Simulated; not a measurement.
# Ti2Cl6, r2SCAN with spin-orbit coupling: a self-consistent calculation at fixed positions

Program: an electronic-structure code (development build), plane waves with its own PAW datasets. The cell is a known structure type with other elements put in, at an estimated volume. It was generated, and needn't be a real material.

## Input

Lengths are in Å, energies in eV and positions fractional. Keys for the starting density, mixing and convergence are left out.

```yaml
crystal:
  lattice:
    - [2.9839, -5.168262, 0.0]
    - [-2.9839, 1.722751, 5.737506]
    - [-2.9839, -5.168262, 0.0]
  atoms:
    - { symbol: Ti, position: [0.6666, 0.9999, 0.6667], spin: 1, spin_axis: [-0.5, -0.86603, 0.0] }
    - { symbol: Ti, position: [0.3334, 0.0001, 0.3333], spin: 1, spin_axis: [-0.5, -0.86603, 0.0] }
    - { symbol: Cl, position: [0.8227, 0.234, 0.922] }
    - { symbol: Cl, position: [0.156, 0.234, 0.2553] }
    - { symbol: Cl, position: [0.4893, 0.234, 0.5887] }
    - { symbol: Cl, position: [0.1773, 0.766, 0.078] }
    - { symbol: Cl, position: [0.844, 0.766, 0.7447] }
    - { symbol: Cl, position: [0.5107, 0.766, 0.4113] }
kpoints:
  mp_grid: { grid: [4, 3, 4], shift: [0.5, 0.0, 0.0] }
magnetization:
  noncollinear: true
  spin_orbit: true
scf:
  occupations: { method: fermi_dirac }
hamiltonian:
  pseudopotentials: { kind: paw_fr }
  xc: r2scan
basis:
  ecutwfc: 500
```

## Result

- Free energy: -11521.3331 eV per cell, -1440.1666 eV per atom (its zero depends on the PAW datasets)
- Energy extrapolated to zero smearing: -11521.2582 eV per cell
- Valence electrons: 66
- k-points at the start of the run: 24
- Spin: spinor wavefunctions
- Total spin moment of the cell: about (-1.0, -1.7, 0.0) μB

Electrons near each atom are the smooth valence density's integral over a sphere (radii in Å: Ti 1.40, Cl 1.28). The spheres may overlap, only waves up to 11 Å⁻¹ are summed, and the values aren't ionic charges. The spin moments are the program's own, under a smooth weight round each atom that overlaps its neighbours', so an atom can show some of a neighbour's spin and they needn't add up to the total.

| Atom | Electrons | Spin moment (x, y, z), μB |
|---|---|---|
| Ti 1 | 10.95 | -0.39, -0.67, 0.00 |
| Ti 2 | 10.95 | -0.39, -0.67, 0.00 |
| Cl 3 | 6.29 | -0.01, -0.02, 0.00 |
| Cl 4 | 6.29 | -0.01, -0.02, 0.00 |
| Cl 5 | 6.29 | -0.01, -0.02, 0.00 |
| Cl 6 | 6.29 | -0.01, -0.02, 0.00 |
| Cl 7 | 6.29 | -0.01, -0.02, 0.00 |
| Cl 8 | 6.29 | -0.01, -0.02, 0.00 |

Long-wave Fourier components of the smooth valence density, as its integral over the cell times exp(-iG·r), in electrons:

| h k l | d, Å | Re | Im |
|---|---|---|---|
| 0 1 0 | 5.737 | 23.6 | 0.00 |
| 0 0 1 | 4.950 | -9.48 | 0.00 |
| 1 -1 0 | 4.950 | -9.48 | 0.00 |
| 1 0 1 | 4.950 | -9.48 | 0.00 |
| 1 0 0 | 4.431 | -9.04 | 0.00 |
| 0 1 1 | 4.431 | -9.06 | 0.00 |
| 1 -1 1 | 4.431 | -9.04 | 0.00 |
| 1 1 1 | 3.307 | -7.64 | 0.00 |
| 0 1 -1 | 3.307 | -7.63 | 0.00 |
| 1 -2 0 | 3.307 | -7.67 | 0.00 |
| 1 -1 -1 | 2.984 | 3.93 | 0.00 |
| 2 -1 1 | 2.984 | 3.88 | 0.00 |
| 1 0 2 | 2.984 | 3.89 | 0.00 |
| 0 2 0 | 2.869 | -5.18 | 0.00 |

A later search on this cell and these settings reached a state 1.6 meV per atom lower, so the state above isn't the ground state.
